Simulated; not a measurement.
# H4Cl4, PBE with spin-orbit coupling: a self-consistent calculation at fixed positions

Program: an electronic-structure code (development build), plane waves with its own PAW datasets. The cell is a known structure type with other elements put in, at an estimated volume, with no exact symmetry. It was generated, and needn't be a real material.

## Input

Lengths are in Å, energies in eV and positions fractional. Keys for the starting density, mixing and convergence are left out.

```yaml
crystal:
  lattice:
    - [-2.75249627, 2.64106545, 5.45030616]
    - [2.72633465, -2.81574713, 5.5245672]
    - [2.86217211, 2.85116294, -0.05021083]
  atoms:
    - { symbol: H, position: [0.998007, 0.992438, 0.971207] }
    - { symbol: H, position: [0.989353, 0.505561, 0.50421] }
    - { symbol: H, position: [0.496828, 0.986701, 0.485338] }
    - { symbol: H, position: [0.499587, 0.486509, 0.029142] }
    - { symbol: Cl, position: [0.249183, 0.251891, 0.010068] }
    - { symbol: Cl, position: [0.243669, 0.752441, 0.48705] }
    - { symbol: Cl, position: [0.753359, 0.24794, 0.473363] }
    - { symbol: Cl, position: [0.739455, 0.762515, 0.003338] }
kpoints:
  mp_grid: { grid: [3, 3, 5], shift: [0.5, 0.0, 0.0] }
magnetization:
  noncollinear: true
  spin_orbit: true
scf:
  occupations: { method: fermi_dirac }
hamiltonian:
  pseudopotentials: { kind: paw_fr }
  xc: pbe
basis:
  ecutwfc: 420
```

## Result

- Free energy: -4371.8751 eV per cell, -546.4844 eV per atom (its zero depends on the PAW datasets)
- Energy extrapolated to zero smearing: -4371.8435 eV per cell
- Valence electrons: 32
- k-points at the start of the run: 23
- Spin: spinor wavefunctions, with every site's spin moment under 0.01 μB

Electrons near each atom are the smooth valence density's integral over a sphere (radii in Å: H 0.66, Cl 1.28). The spheres may overlap, only waves up to 11 Å⁻¹ are summed, and the values aren't ionic charges.

| Atom | Electrons |
|---|---|
| H 1 | 0.30 |
| H 2 | 0.30 |
| H 3 | 0.30 |
| H 4 | 0.30 |
| Cl 5 | 5.92 |
| Cl 6 | 5.92 |
| Cl 7 | 5.92 |
| Cl 8 | 5.92 |

Long-wave Fourier components of the smooth valence density, as its integral over the cell times exp(-iG·r), in electrons:

| h k l | d, Å | Re | Im |
|---|---|---|---|
| 0 1 0 | 6.378 | 0.57 | 0.03 |
| 1 0 0 | 6.263 | 0.00 | 0.02 |
| 1 1 0 | 5.485 | 0.00 | 0.21 |
| 0 0 1 | 4.039 | 0.06 | -1.64 |
| 1 -1 0 | 3.866 | -0.04 | 0.55 |
| 0 1 -1 | 3.430 | 0.70 | -0.22 |
| 1 0 -1 | 3.422 | -0.67 | -0.17 |
| 0 1 1 | 3.395 | -0.36 | -0.03 |
| 1 0 1 | 3.367 | -0.31 | 0.21 |
| 1 2 0 | 3.331 | -0.29 | -0.09 |
| 1 1 -1 | 3.293 | -13.6 | 0.79 |
| 2 1 0 | 3.281 | 0.58 | 0.02 |
| 1 1 1 | 3.214 | -13.2 | -0.43 |
| 0 2 0 | 3.189 | -13.1 | 0.91 |

This state isn't known to be the ground state.
